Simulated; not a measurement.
# WCu2S4, r2SCAN: a self-consistent calculation at fixed positions

Program: an electronic-structure code (development build), plane waves with its own PAW datasets. The cell is strained, with displaced atoms. It was generated, and needn't be a real material.

## Input

Lengths are in Å, energies in eV and positions fractional. Keys for the starting density, mixing and convergence are left out.

```yaml
crystal:
  lattice:
    - [-0.024921, 5.422135, 0.011812]
    - [5.24614, -0.024921, 0.069184]
    - [2.546634, 2.687684, -4.822981]
  atoms:
    - { symbol: W, position: [0.976076, 0.986153, 0.993451] }
    - { symbol: Cu, position: [0.973803, 0.455769, 0.007817] }
    - { symbol: Cu, position: [0.531073, 0.05585, 0.984547] }
    - { symbol: S, position: [0.359413, 0.356692, 0.767201] }
    - { symbol: S, position: [0.6437, 0.183905, 0.212352] }
    - { symbol: S, position: [0.865172, 0.852612, 0.762732] }
    - { symbol: S, position: [0.117071, 0.650878, 0.25667] }
kpoints:
  mp_grid: { grid: [4, 4, 4], shift: [0.0, 0.5, 0.5] }
magnetization:
  spin_polarized: false
scf:
  occupations: { method: fermi_dirac, width: 0.0266 }
hamiltonian:
  pseudopotentials: { kind: paw }
  xc: r2scan
basis:
  ecutwfc: 500
```

## Result

- Free energy: -27284.2687 eV per cell, -3897.7527 eV per atom (its zero depends on the PAW datasets)
- Energy extrapolated to zero smearing: -27284.2687 eV per cell
- Valence electrons: 76
- k-points at the start of the run: 32
- Spin: not polarised

Electrons near each atom are the smooth valence density's integral over a sphere (radii in Å: W 1.40, Cu 1.40, S 1.32). The spheres may overlap, only waves up to 11 Å⁻¹ are summed, and the values aren't ionic charges.

| Atom | Electrons |
|---|---|
| W 1 | 13.09 |
| Cu 2 | 19.70 |
| Cu 3 | 19.30 |
| S 4 | 5.64 |
| S 5 | 6.23 |
| S 6 | 5.71 |
| S 7 | 5.42 |

Long-wave Fourier components of the smooth valence density, as the integral over the cell of the density times exp(-iG·r), in electrons:

| h k l | d, Å | Re | Im |
|---|---|---|---|
| 0 0 1 | 4.862 | 46.0 | 1.30 |
| 1 0 0 | 4.745 | 11.1 | 7.97 |
| 1 0 1 | 4.726 | 9.90 | 5.91 |
| 0 1 0 | 4.668 | 9.11 | -9.89 |
| 0 1 1 | 4.566 | 10.1 | -7.12 |
| 1 -1 0 | 3.788 | -22.2 | -2.04 |
| 1 1 1 | 3.752 | -20.3 | 1.09 |
| 1 -1 1 | 3.011 | -22.2 | 9.70 |
| 1 1 0 | 3.003 | -18.0 | 13.1 |
| 1 -1 -1 | 2.965 | -20.8 | -9.93 |
| 1 1 2 | 2.939 | -20.8 | -7.75 |
| 0 1 -1 | 2.790 | 6.52 | -11.4 |
| 1 0 -1 | 2.788 | 6.22 | 8.53 |
| 1 0 2 | 2.776 | 6.88 | 3.25 |

This state isn't known to be the ground state.
